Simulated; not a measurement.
# CsNbO3, PBE0: a self-consistent calculation at fixed positions

Program: an electronic-structure code (development build), plane waves with its own PAW datasets. The cell is a known structure type with other elements put in, then strained and with its atoms displaced. It was generated, and needn't be a real material.

## Input

Lengths are in Å, energies in eV and positions fractional. Keys for the starting density, mixing and convergence are left out.

```yaml
crystal:
  lattice:
    - [-3.978273, 0.007816, -4.6e-05]
    - [0.005734, -2.932458, 3.098465]
    - [-0.005667, 2.766908, 2.934091]
  atoms:
    - { symbol: Cs, position: [0.986502, 0.996296, 0.005618], spin: 0.0 }
    - { symbol: Nb, position: [0.536323, 0.53429, 0.510606], spin: 1.0 }
    - { symbol: O, position: [0.998669, 0.459468, 0.439181], spin: 0.0 }
    - { symbol: O, position: [0.515774, 0.980978, 0.480857], spin: 0.0 }
    - { symbol: O, position: [0.511889, 0.477655, 0.944968], spin: 0.0 }
kpoints:
  mp_grid: { grid: [3, 3, 3], shift: [0, 0, 0] }
magnetization:
  spin_polarized: true
scf:
  occupations: { method: cold, width: 0.0101 }
hamiltonian:
  pseudopotentials: { kind: paw }
  xc: pbe0
basis:
  ecutwfc: 420
```

## Result

The hybrid ran on the mesh above. Its free energy and density were then corrected to a 5×4×5 mesh, by adding the change that a PBE run showed between the two meshes.

- Free energy: -11934.0446 eV per cell, -2386.8089 eV per atom (its zero depends on the PAW datasets)
- Valence electrons: 40
- k-points at the start of the run: 14
- Spin: collinear, with every site's spin moment under 0.01 μB

Electrons near each atom are the smooth valence density's integral over a sphere (radii in Å: Cs 1.40, Nb 1.40, O 0.95). The spheres may overlap, only waves up to 11 Å⁻¹ are summed, and the values aren't ionic charges.

| Atom | Electrons |
|---|---|
| Cs 1 | 6.87 |
| Nb 2 | 12.17 |
| O 3 | 5.80 |
| O 4 | 5.76 |
| O 5 | 5.86 |

Long-wave Fourier components of the smooth valence density, as its integral over the cell times exp(-iG·r), in electrons:

| h k l | d, Å | Re | Im |
|---|---|---|---|
| 0 1 0 | 4.259 | -8.54 | 0.60 |
| 0 0 1 | 4.026 | -8.78 | -0.34 |
| 1 0 0 | 3.978 | -8.55 | 3.27 |
| 0 1 1 | 3.013 | 4.62 | -2.47 |
| 1 -1 0 | 2.912 | 4.83 | 1.20 |
| 1 1 0 | 2.903 | 4.19 | -3.47 |
| 0 1 -1 | 2.846 | 4.50 | -0.42 |
| 1 0 1 | 2.834 | 4.70 | -4.50 |
| 1 0 -1 | 2.826 | 4.91 | 1.77 |
| 1 1 1 | 2.402 | 7.50 | 7.04 |
| 1 -1 -1 | 2.401 | 6.47 | -5.69 |
| 1 -1 1 | 2.319 | 7.52 | 1.06 |
| 1 1 -1 | 2.311 | 7.69 | 0.16 |
| 0 2 0 | 2.130 | 14.1 | 1.69 |

This state isn't known to be the ground state.
